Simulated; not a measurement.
# Se2Gd2, PBE +U: a self-consistent calculation at fixed positions

Program: an electronic-structure code (development build), plane waves with its own PAW datasets. The cell is a known structure type with other elements put in, at an estimated volume. It was generated, and needn't be a real material.

## Input

Lengths are in Å, energies in eV and positions fractional. Keys for the starting density, mixing and convergence are left out.

```yaml
crystal:
  lattice:
    - [3.00844757, 3.00844757, 6.01689514]
    - [6.01689514, 3.00844757, 3.00844757]
    - [3.00844757, 6.01689514, 3.00844757]
  atoms:
    - { symbol: Se, position: [0.0, 0.0, 0.0] }
    - { symbol: Se, position: [0.5, 0.5, 0.5] }
    - { symbol: Gd, position: [0.25, 0.25, 0.25], spin: 7.0 }
    - { symbol: Gd, position: [0.75, 0.75, 0.75], spin: -7.0 }
kpoints:
  mp_grid: { grid: [5, 5, 5], shift: [0.0, 0.0, 0.0] }
magnetization:
  spin_polarized: true
scf:
  occupations: { method: cold, width: 0.0309 }
hamiltonian:
  pseudopotentials: { kind: paw }
  xc: pbe
  hubbard:
    projectors: all-electron-ortho-atomic
    sites: [{ species: Gd, l: f, u: 6.58, j: 0.56 }]
basis:
  ecutwfc: 420
```

## Result

- Free energy: -29609.2308 eV per cell, -7402.3077 eV per atom (its zero depends on the PAW datasets)
- Energy extrapolated to zero smearing: -29609.2304 eV per cell
- Valence electrons: 68
- k-points at the start of the run: 19
- Spin: collinear
- Total spin moment of the cell: about 0.0 μB

Electrons near each atom are the smooth valence density's integral over a sphere (radii in Å: Se 1.40, Gd 1.40). The spheres may overlap, only waves up to 11 Å⁻¹ are summed, and the values aren't ionic charges. The spin moments are the program's own, from other spheres that don't overlap.

| Atom | Electrons | Spin moment, μB |
|---|---|---|
| Se 1 | 15.13 | 0.00 |
| Se 2 | 15.13 | 0.00 |
| Gd 3 | 15.63 | 7.17 |
| Gd 4 | 15.63 | -7.17 |

Long-wave Fourier components of the smooth valence density, as its integral over the cell times exp(-iG·r), in electrons:

| h k l | d, Å | Re | Im |
|---|---|---|---|
| 1 0 1 | 3.474 | 0.59 | 0.00 |
| 2 2 2 | 3.474 | 0.61 | 0.00 |
| 0 1 1 | 3.474 | 0.59 | 0.00 |
| 1 1 0 | 3.474 | 0.59 | 0.00 |
| 1 1 2 | 3.008 | 42.5 | 0.00 |
| 1 2 1 | 3.008 | 42.5 | 0.00 |
| 2 1 1 | 3.008 | 42.5 | 0.00 |
| 0 1 -1 | 2.127 | 30.7 | 0.00 |
| 1 -1 0 | 2.127 | 30.7 | 0.00 |
| 2 3 3 | 2.127 | 30.7 | 0.00 |
| 1 0 -1 | 2.127 | 30.7 | 0.00 |
| 3 2 3 | 2.127 | 30.7 | 0.00 |
| 3 3 2 | 2.127 | 30.7 | 0.00 |
| 0 0 2 | 1.814 | 2.91 | 0.00 |

This state isn't known to be the ground state.
